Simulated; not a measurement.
# C4O8Rb4, r2SCAN: a self-consistent calculation at fixed positions

Program: an electronic-structure code (development build), plane waves with its own PAW datasets. The cell matches entry 4313231 of the Crystallography Open Database, at 0.996 times its volume per atom.

## Input

Lengths are in Å, energies in eV and positions fractional. Keys for the starting density, mixing and convergence are left out.

```yaml
crystal:
  lattice:
    - [11.271993, 0.0, 0.0]
    - [0.0, 6.28584, 0.0]
    - [0.0, 0.0, 3.616973]
  atoms:
    - { symbol: C, position: [0.44022, 0.0632, 0.0] }
    - { symbol: C, position: [0.55978, 0.9368, 0.0] }
    - { symbol: C, position: [0.94022, 0.4368, 0.0] }
    - { symbol: C, position: [0.05978, 0.5632, 0.0] }
    - { symbol: O, position: [0.45168, 0.2584, 0.0] }
    - { symbol: O, position: [0.54832, 0.7416, 0.0] }
    - { symbol: O, position: [0.95168, 0.2416, 0.0] }
    - { symbol: O, position: [0.04832, 0.7584, 0.0] }
    - { symbol: O, position: [0.34863, 0.97059, 0.0] }
    - { symbol: O, position: [0.65137, 0.02941, 0.0] }
    - { symbol: O, position: [0.84863, 0.52941, 0.0] }
    - { symbol: O, position: [0.15137, 0.47059, 0.0] }
    - { symbol: Rb, position: [0.3472, 0.59303, 0.5] }
    - { symbol: Rb, position: [0.6528, 0.40697, 0.5] }
    - { symbol: Rb, position: [0.8472, 0.90697, 0.5] }
    - { symbol: Rb, position: [0.1528, 0.09303, 0.5] }
kpoints:
  mp_grid: { grid: [2, 3, 5], shift: [0.5, 0.5, 0.5] }
magnetization:
  spin_polarized: false
scf:
  occupations: { method: fermi_dirac, width: 0.0135 }
  lower_state_search: "off"
hamiltonian:
  pseudopotentials: { kind: paw }
  xc: r2scan
basis:
  ecutwfc: 500
```

## Result

- Free energy: -18672.1997 eV per cell, -1167.0125 eV per atom (its zero depends on the PAW datasets)
- Energy extrapolated to zero smearing: -18672.1997 eV per cell
- Valence electrons: 100
- k-points at the start of the run: 6
- Spin: not polarised

Electrons near each atom are the smooth valence density's integral over a sphere (radii in Å: C 1.06, O 0.95, Rb 1.40). The spheres may overlap, only waves up to 11 Å⁻¹ are summed, and the values aren't ionic charges.

| Atom | Electrons |
|---|---|
| C 1 | 6.06 |
| C 2 | 6.06 |
| C 3 | 6.06 |
| C 4 | 6.06 |
| O 5 | 6.03 |
| O 6 | 6.03 |
| O 7 | 6.03 |
| O 8 | 6.03 |
| O 9 | 6.11 |
| O 10 | 6.11 |
| O 11 | 6.11 |
| O 12 | 6.11 |
| Rb 13 | 7.47 |
| Rb 14 | 7.47 |
| Rb 15 | 7.47 |
| Rb 16 | 7.47 |

Long-wave Fourier components of the smooth valence density, as its integral over the cell times exp(-iG·r), in electrons:

| h k l | d, Å | Re | Im |
|---|---|---|---|
| 2 0 0 | 5.636 | 11.2 | 0.00 |
| 1 1 0 | 5.490 | -9.43 | 0.00 |
| 1 -1 0 | 5.490 | -9.43 | 0.00 |
| 2 1 0 | 4.196 | -0.91 | 0.00 |
| 2 -1 0 | 4.196 | 0.91 | 0.00 |
| 0 0 1 | 3.617 | 30.0 | 0.00 |
| 3 1 0 | 3.225 | 0.06 | 0.00 |
| 3 -1 0 | 3.225 | 0.06 | 0.00 |
| 0 2 0 | 3.143 | 11.7 | 0.00 |
| 2 0 1 | 3.044 | 21.2 | 0.00 |
| 2 0 -1 | 3.044 | 21.2 | 0.00 |
| 1 2 0 | 3.027 | -8.84 | 0.00 |
| 1 -2 0 | 3.027 | 8.84 | 0.00 |
| 1 1 1 | 3.020 | -24.8 | 0.00 |

This state isn't known to be the ground state.
